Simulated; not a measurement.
# F6Rb2Hf, a composed functional: a self-consistent calculation at fixed positions

Program: an electronic-structure code (development build), plane waves with its own PAW datasets. The cell is a known structure type with other elements put in, at an estimated volume. It was generated, and needn't be a real material.

## Input

Lengths are in Å, energies in eV and positions fractional. Keys for the starting density, mixing and convergence are left out.

```yaml
crystal:
  lattice:
    - [6.196049, 0.0, 0.0]
    - [-3.098024, 5.365939, 0.0]
    - [0.0, 0.0, 4.848207]
  atoms:
    - { symbol: F, position: [0.167, 0.833, 0.206] }
    - { symbol: F, position: [0.167, 0.334, 0.206] }
    - { symbol: F, position: [0.666, 0.833, 0.206] }
    - { symbol: F, position: [0.833, 0.167, 0.794] }
    - { symbol: F, position: [0.334, 0.167, 0.794] }
    - { symbol: F, position: [0.833, 0.666, 0.794] }
    - { symbol: Rb, position: [0.3333, 0.6667, 0.691] }
    - { symbol: Rb, position: [0.6667, 0.3333, 0.309] }
    - { symbol: Hf, position: [0.0, 0.0, 0.0] }
kpoints:
  mp_grid: { grid: [2, 2, 3], shift: [0, 0, 0] }
magnetization:
  spin_polarized: false
scf:
  occupations: { method: gaussian, width: 0.0171 }
hamiltonian:
  pseudopotentials: { kind: paw }
  xc:
    exchange: pbe
    correlation: pbe
    exx: { coeff: 0.342, omega: 0.22 }
basis:
  ecutwfc: 420
```

## Result

The hybrid ran on the mesh above. Its free energy and density were then corrected to a 4×4×4 mesh, by adding the change that a PBE run showed between the two meshes.

- Free energy: -27126.1242 eV per cell, -3014.0138 eV per atom (its zero depends on the PAW datasets)
- Valence electrons: 86
- k-points at the start of the run: 6
- Spin: not polarised

Electrons near each atom are the smooth valence density's integral over a sphere (radii in Å: F 0.96, Rb 1.40, Hf 1.40). The spheres may overlap, only waves up to 11 Å⁻¹ are summed, and the values aren't ionic charges.

| Atom | Electrons |
|---|---|
| F 1 | 6.77 |
| F 2 | 6.77 |
| F 3 | 6.77 |
| F 4 | 6.77 |
| F 5 | 6.77 |
| F 6 | 6.77 |
| Rb 7 | 7.45 |
| Rb 8 | 7.45 |
| Hf 9 | 24.14 |

Long-wave Fourier components of the smooth valence density, as its integral over the cell times exp(-iG·r), in electrons:

| h k l | d, Å | Re | Im |
|---|---|---|---|
| 0 1 0 | 5.366 | 21.8 | 0.00 |
| 1 0 0 | 5.366 | 21.8 | 0.00 |
| 1 -1 0 | 5.366 | 21.7 | 0.00 |
| 0 0 1 | 4.848 | 27.5 | 0.00 |
| 0 1 1 | 3.597 | 24.3 | 0.00 |
| 0 1 -1 | 3.597 | 20.7 | 0.00 |
| 1 0 1 | 3.597 | 20.7 | 0.00 |
| 1 0 -1 | 3.597 | 24.3 | 0.00 |
| 1 -1 1 | 3.597 | 24.4 | 0.00 |
| 1 -1 -1 | 3.597 | 20.7 | 0.00 |
| 1 1 0 | 3.098 | 14.9 | 0.00 |
| 1 -2 0 | 3.098 | 14.9 | 0.00 |
| 2 -1 0 | 3.098 | 14.9 | 0.00 |
| 0 2 0 | 2.683 | -3.23 | 0.00 |

This state isn't known to be the ground state.
